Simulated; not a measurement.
# I6Cs2Pt, PBE: a self-consistent calculation at fixed positions

Program: an electronic-structure code (development build), plane waves with its own PAW datasets. The cell matches entry 7222608 of the Crystallography Open Database, at 1.026 times its volume per atom.

## Input

Lengths are in Å, energies in eV and positions fractional. Keys for the starting density, mixing and convergence are left out.

```yaml
crystal:
  lattice:
    - [0.0, 5.626103, 5.626103]
    - [5.626103, 0.0, 5.626103]
    - [5.626103, 5.626103, 0.0]
  atoms:
    - { symbol: I, position: [0.2392, 0.2392, 0.7608] }
    - { symbol: I, position: [0.7608, 0.7608, 0.2392] }
    - { symbol: I, position: [0.7608, 0.2392, 0.2392] }
    - { symbol: I, position: [0.2392, 0.7608, 0.7608] }
    - { symbol: I, position: [0.2392, 0.7608, 0.2392] }
    - { symbol: I, position: [0.7608, 0.2392, 0.7608] }
    - { symbol: Cs, position: [0.25, 0.25, 0.25] }
    - { symbol: Cs, position: [0.75, 0.75, 0.75] }
    - { symbol: Pt, position: [0.0, 0.0, 0.0] }
kpoints:
  mp_grid: { grid: [3, 3, 3], shift: [0.0, 0.0, 0.0] }
magnetization:
  spin_polarized: false
scf:
  occupations: { method: fermi_dirac }
  lower_state_search: "off"
hamiltonian:
  pseudopotentials: { kind: paw }
  xc: pbe
basis:
  ecutwfc: 420
```

## Result

- Free energy: -68949.2861 eV per cell, -7661.0318 eV per atom (its zero depends on the PAW datasets)
- Energy extrapolated to zero smearing: -68949.2761 eV per cell
- Valence electrons: 138
- k-points at the start of the run: 4
- Spin: not polarised

Electrons near each atom are the smooth valence density's integral over a sphere (radii in Å: I 1.40, Cs 1.40, Pt 1.40). The spheres may overlap, only waves up to 11 Å⁻¹ are summed, and the values aren't ionic charges.

| Atom | Electrons |
|---|---|
| I 1 | 15.10 |
| I 2 | 15.10 |
| I 3 | 15.10 |
| I 4 | 15.10 |
| I 5 | 15.10 |
| I 6 | 15.10 |
| Cs 7 | 6.70 |
| Cs 8 | 6.70 |
| Pt 9 | 16.94 |

Long-wave Fourier components of the smooth valence density, as its integral over the cell times exp(-iG·r), in electrons:

| h k l | d, Å | Re | Im |
|---|---|---|---|
| 0 0 1 | 6.497 | 22.1 | 0.00 |
| 0 1 0 | 6.497 | 22.1 | 0.00 |
| 1 0 0 | 6.497 | 22.1 | 0.00 |
| 1 1 1 | 6.497 | 22.1 | 0.00 |
| 0 1 1 | 5.626 | 31.6 | 0.00 |
| 1 0 1 | 5.626 | 31.6 | 0.00 |
| 1 1 0 | 5.626 | 31.6 | 0.00 |
| 1 2 1 | 3.978 | -2.03 | 0.00 |
| 2 1 1 | 3.978 | -2.03 | 0.00 |
| 0 1 -1 | 3.978 | -2.03 | 0.00 |
| 1 0 -1 | 3.978 | -2.03 | 0.00 |
| 1 1 2 | 3.978 | -2.03 | 0.00 |
| 1 -1 0 | 3.978 | -2.03 | 0.00 |
| 0 1 2 | 3.393 | 10.5 | 0.00 |

This state isn't known to be the ground state.
